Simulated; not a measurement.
# LiP2Pt2, r2SCAN: a self-consistent calculation at fixed positions

Program: an electronic-structure code (development build), plane waves with its own PAW datasets. The cell is a known structure type with other elements put in, then strained and with its atoms displaced. It was generated, and needn't be a real material.

## Input

Lengths are in Å, energies in eV and positions fractional. Keys for the starting density, mixing and convergence are left out.

```yaml
crystal:
  lattice:
    - [0.066615, 3.9076, 0.018046]
    - [3.985285, 0.066615, -0.044835]
    - [2.080755, 1.965049, -4.776531]
  atoms:
    - { symbol: Li, position: [0.991413, 0.99602, 0.010763] }
    - { symbol: P, position: [0.408388, 0.359243, 0.201432] }
    - { symbol: P, position: [0.661575, 0.633289, 0.759537] }
    - { symbol: Pt, position: [0.702921, 0.257155, 0.513813] }
    - { symbol: Pt, position: [0.265236, 0.707146, 0.530309] }
kpoints:
  mp_grid: { grid: [5, 5, 4], shift: [0.5, 0.5, 0.5] }
magnetization:
  spin_polarized: false
scf:
  occupations: { method: gaussian, width: 0.0211 }
  lower_state_search: "off"
hamiltonian:
  pseudopotentials: { kind: paw }
  xc: r2scan
basis:
  ecutwfc: 500
```

## Result

- Free energy: -26798.6393 eV per cell, -5359.7279 eV per atom (its zero depends on the PAW datasets)
- Energy extrapolated to zero smearing: -26798.6393 eV per cell
- Valence electrons: 49
- k-points at the start of the run: 50
- Spin: not polarised

Electrons near each atom are the smooth valence density's integral over a sphere (radii in Å: Li 1.40, P 1.39, Pt 1.40). The spheres may overlap, only waves up to 11 Å⁻¹ are summed, and the values aren't ionic charges.

| Atom | Electrons |
|---|---|
| Li 1 | 2.58 |
| P 2 | 5.05 |
| P 3 | 5.68 |
| Pt 4 | 17.49 |
| Pt 5 | 17.53 |

Long-wave Fourier components of the smooth valence density, as its integral over the cell times exp(-iG·r), in electrons:

| h k l | d, Å | Re | Im |
|---|---|---|---|
| 0 0 1 | 4.762 | -25.2 | 4.03 |
| 0 1 1 | 3.705 | 0.41 | -0.78 |
| 0 1 0 | 3.645 | -5.17 | -0.52 |
| 1 0 0 | 3.626 | -6.24 | 0.33 |
| 1 0 1 | 3.601 | 4.19 | 0.14 |
| 1 1 1 | 2.837 | -15.8 | -1.73 |
| 1 -1 0 | 2.743 | -14.3 | -0.42 |
| 0 1 2 | 2.511 | 1.35 | 0.15 |
| 1 0 -1 | 2.475 | 5.11 | 0.41 |
| 0 1 -1 | 2.455 | 6.33 | 0.91 |
| 1 0 2 | 2.452 | -2.76 | 0.84 |
| 1 1 2 | 2.447 | 19.6 | -1.15 |
| 1 1 0 | 2.428 | 18.2 | 3.80 |
| 1 -1 -1 | 2.400 | 18.1 | 2.06 |

This state isn't known to be the ground state.
